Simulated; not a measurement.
# Co4Ga2V2, r2SCAN +U: a self-consistent calculation at fixed positions

Program: an electronic-structure code (development build), plane waves with its own PAW datasets. The cell is a crystal's, with a point defect. It was generated, and needn't be a real material.

## Input

Lengths are in Å, energies in eV and positions fractional. Keys for the starting density, mixing and convergence are left out.

```yaml
crystal:
  lattice:
    - [-2.908139, -0.062296, 2.86865]
    - [2.923965, 0.014205, 2.884476]
    - [0.076501, 5.767716, -0.048092]
  atoms:
    - { symbol: Co, position: [0.004151, 0.423931, 0.22829] }
    - { symbol: Co, position: [0.483523, 0.00094, 0.736969] }
    - { symbol: Ga, position: [0.007005, 0.532628, 0.726471] }
    - { symbol: Co, position: [0.506715, 0.006524, 0.237578] }
    - { symbol: V, position: [0.988769, 0.017835, 0.530836] }
    - { symbol: V, position: [0.482485, 0.485315, 0.022501] }
    - { symbol: Co, position: [0.992725, 0.010837, 0.967285] }
    - { symbol: Ga, position: [0.451411, 0.508583, 0.479155] }
kpoints:
  mp_grid: { grid: [5, 5, 3], shift: [0.5, 0.5, 0.0] }
magnetization:
  spin_polarized: false
scf:
  occupations: { method: fermi_dirac, width: 0.0228 }
  lower_state_search: "off"
hamiltonian:
  pseudopotentials: { kind: paw }
  xc: r2scan
  hubbard:
    projectors: all-electron-ortho-atomic
    sites:
      - { species: Co, l: d, u_eff: 2.26 }
      - { species: V, l: d, u_eff: 4.77 }
basis:
  ecutwfc: 500
```

## Result

- Free energy: -33921.4649 eV per cell, -4240.1831 eV per atom (its zero depends on the PAW datasets)
- Energy extrapolated to zero smearing: -33921.4577 eV per cell
- Valence electrons: 120
- k-points at the start of the run: 38
- Spin: not polarised

Electrons near each atom are the smooth valence density's integral over a sphere (radii in Å: Co 1.39, Ga 1.40, V 1.40). The spheres may overlap, only waves up to 11 Å⁻¹ are summed, and the values aren't ionic charges.

| Atom | Electrons |
|---|---|
| Co 1 | 17.15 |
| Co 2 | 17.14 |
| Ga 3 | 12.71 |
| Co 4 | 17.01 |
| V 5 | 12.56 |
| V 6 | 12.40 |
| Co 7 | 17.03 |
| Ga 8 | 12.62 |

Eigenvalues of the Hubbard occupation matrices (for one spin):

- Co 1 3d: 0.76 0.79 0.80 0.83 0.84
- Co 2 3d: 0.72 0.80 0.82 0.83 0.84
- Co 4 3d: 0.68 0.78 0.82 0.85 0.87
- V 5 3d: 0.12 0.19 0.28 0.51 0.82
- V 6 3d: 0.14 0.19 0.35 0.48 0.74
- Co 7 3d: 0.62 0.76 0.81 0.90 0.91

Long-wave Fourier components of the smooth valence density, as the integral over the cell of the density times exp(-iG·r), in electrons:

| h k l | d, Å | Re | Im |
|---|---|---|---|
| 0 0 1 | 5.766 | 4.23 | -1.74 |
| 0 1 0 | 4.107 | 9.64 | -7.64 |
| 1 0 0 | 4.083 | 0.61 | -4.64 |
| 1 0 -1 | 3.381 | 3.79 | -1.26 |
| 0 1 1 | 3.356 | -3.44 | 7.07 |
| 0 1 -1 | 3.335 | 13.0 | -11.8 |
| 1 0 1 | 3.285 | 6.31 | 5.29 |
| 1 -1 0 | 2.915 | -7.80 | 9.48 |
| 0 0 2 | 2.883 | -9.91 | -8.02 |
| 1 1 0 | 2.876 | -7.56 | -0.15 |
| 1 -1 -1 | 2.630 | -4.55 | -5.51 |
| 1 1 -1 | 2.591 | 7.53 | -5.47 |
| 1 -1 1 | 2.574 | 11.7 | 1.94 |
| 1 1 1 | 2.557 | -1.25 | 2.75 |

This state isn't known to be the ground state. Spin polarisation was switched off, and a magnetic state may lie much lower.
